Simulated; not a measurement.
# Sn2Br2O2, PBE with spin-orbit coupling: a self-consistent calculation at fixed positions

Program: an electronic-structure code (development build), plane waves with its own PAW datasets. The cell is a known structure type with other elements put in, at an estimated volume. It was generated, and needn't be a real material.

## Input

Lengths are in Å, energies in eV and positions fractional. Keys for the starting density, mixing and convergence are left out.

```yaml
crystal:
  lattice:
    - [3.976868, 0.0, 0.0]
    - [0.0, 3.976868, 0.0]
    - [0.0, 0.0, 7.634148]
  atoms:
    - { symbol: Sn, position: [0.0, 0.5, 0.1789] }
    - { symbol: Sn, position: [0.5, 0.0, 0.8211] }
    - { symbol: Br, position: [0.0, 0.5, 0.6183] }
    - { symbol: Br, position: [0.5, 0.0, 0.3817] }
    - { symbol: O, position: [0.0, 0.0, 0.0] }
    - { symbol: O, position: [0.5, 0.5, 0.0] }
kpoints:
  mp_grid: { grid: [5, 5, 3], shift: [0.5, 0.5, 0.5] }
magnetization:
  noncollinear: true
  spin_orbit: true
scf:
  occupations: { method: fermi_dirac }
hamiltonian:
  pseudopotentials: { kind: paw_fr }
  xc: pbe
basis:
  ecutwfc: 420
```

## Result

- Free energy: -18754.2251 eV per cell, -3125.7042 eV per atom (its zero depends on the PAW datasets)
- Energy extrapolated to zero smearing: -18754.1726 eV per cell
- Valence electrons: 54
- k-points at the start of the run: 12
- Spin: spinor wavefunctions, with every site's spin moment under 0.01 μB

Electrons near each atom are the smooth valence density's integral over a sphere (radii in Å: Sn 1.40, Br 1.40, O 0.95). The spheres may overlap, only waves up to 11 Å⁻¹ are summed, and the values aren't ionic charges.

| Atom | Electrons |
|---|---|
| Sn 1 | 11.87 |
| Sn 2 | 11.87 |
| Br 3 | 6.00 |
| Br 4 | 6.00 |
| O 5 | 5.51 |
| O 6 | 5.51 |

Long-wave Fourier components of the smooth valence density, as its integral over the cell times exp(-iG·r), in electrons:

| h k l | d, Å | Re | Im |
|---|---|---|---|
| 0 0 1 | 7.634 | 13.4 | 0.00 |
| 0 0 2 | 3.817 | -1.25 | 0.00 |
| 0 1 1 | 3.527 | 0.00 | 11.4 |
| 0 1 -1 | 3.527 | 0.00 | -11.4 |
| 1 0 1 | 3.527 | 0.00 | -11.4 |
| 1 0 -1 | 3.527 | 0.00 | 11.4 |
| 1 1 0 | 2.812 | -11.7 | 0.00 |
| 1 -1 0 | 2.812 | -11.7 | 0.00 |
| 0 1 2 | 2.754 | 0.00 | 16.4 |
| 0 1 -2 | 2.754 | 0.00 | -16.4 |
| 1 0 2 | 2.754 | 0.00 | -16.4 |
| 1 0 -2 | 2.754 | 0.00 | 16.4 |
| 1 1 1 | 2.639 | 5.10 | 0.00 |
| 1 1 -1 | 2.639 | 5.10 | 0.00 |

This state isn't known to be the ground state.
